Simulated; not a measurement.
# Ti2S6Ba2, PBE: a self-consistent calculation at fixed positions

Program: an electronic-structure code (development build), plane waves with its own PAW datasets. The cell is strained, with displaced atoms. It was generated, and needn't be a real material.

## Input

Lengths are in Å, energies in eV and positions fractional. Keys for the starting density, mixing and convergence are left out.

```yaml
crystal:
  lattice:
    - [6.832133, 0.062824, 0.180246]
    - [-3.361659, 6.055908, -0.125633]
    - [0.154687, -0.035189, 5.839689]
  atoms:
    - { symbol: Ti, position: [0.957193, 0.996218, 0.020475] }
    - { symbol: Ti, position: [0.029501, 0.019845, 0.501655] }
    - { symbol: S, position: [0.169495, 0.356634, 0.239844] }
    - { symbol: S, position: [0.821526, 0.190042, 0.735364] }
    - { symbol: S, position: [0.660469, 0.849784, 0.230994] }
    - { symbol: S, position: [0.856096, 0.64058, 0.735881] }
    - { symbol: S, position: [0.169017, 0.865514, 0.236679] }
    - { symbol: S, position: [0.347434, 0.157362, 0.741507] }
    - { symbol: Ba, position: [0.343945, 0.658963, 0.761866] }
    - { symbol: Ba, position: [0.671357, 0.344988, 0.244934] }
kpoints:
  mp_grid: { grid: [3, 3, 3], shift: [0.0, 0.0, 0.0] }
magnetization:
  spin_polarized: false
scf:
  occupations: { method: fermi_dirac }
  lower_state_search: "off"
hamiltonian:
  pseudopotentials: { kind: paw }
  xc: pbe
basis:
  ecutwfc: 420
```

## Result

- Free energy: -22326.3952 eV per cell, -2232.6395 eV per atom (its zero depends on the PAW datasets)
- Energy extrapolated to zero smearing: -22326.3545 eV per cell
- Valence electrons: 80
- k-points at the start of the run: 14
- Spin: not polarised

Electrons near each atom are the smooth valence density's integral over a sphere (radii in Å: Ti 1.40, S 1.32, Ba 1.40). The spheres may overlap, only waves up to 11 Å⁻¹ are summed, and the values aren't ionic charges.

| Atom | Electrons |
|---|---|
| Ti 1 | 11.05 |
| Ti 2 | 10.92 |
| S 3 | 5.29 |
| S 4 | 5.25 |
| S 5 | 5.44 |
| S 6 | 5.23 |
| S 7 | 5.39 |
| S 8 | 5.26 |
| Ba 9 | 7.29 |
| Ba 10 | 7.30 |

Long-wave Fourier components of the smooth valence density, as the integral over the cell of the density times exp(-iG·r), in electrons:

| h k l | d, Å | Re | Im |
|---|---|---|---|
| 0 1 0 | 6.086 | 17.0 | -2.09 |
| 1 0 0 | 6.000 | 17.1 | 1.01 |
| 1 -1 0 | 5.906 | 15.6 | 0.72 |
| 0 0 1 | 5.833 | 0.84 | -1.13 |
| 1 0 1 | 4.270 | 1.76 | 1.97 |
| 1 -1 1 | 4.262 | -1.48 | 0.86 |
| 0 1 -1 | 4.238 | 2.04 | 4.56 |
| 0 1 1 | 4.185 | -1.99 | -0.09 |
| 1 0 -1 | 4.101 | -3.17 | 4.62 |
| 1 -1 -1 | 4.046 | 0.80 | 6.20 |
| 1 1 0 | 3.516 | 17.3 | -0.79 |
| 1 -2 0 | 3.459 | 18.3 | 0.37 |
| 2 -1 0 | 3.412 | 16.3 | -1.09 |
| 0 2 0 | 3.043 | 6.30 | -0.45 |

This state isn't known to be the ground state.
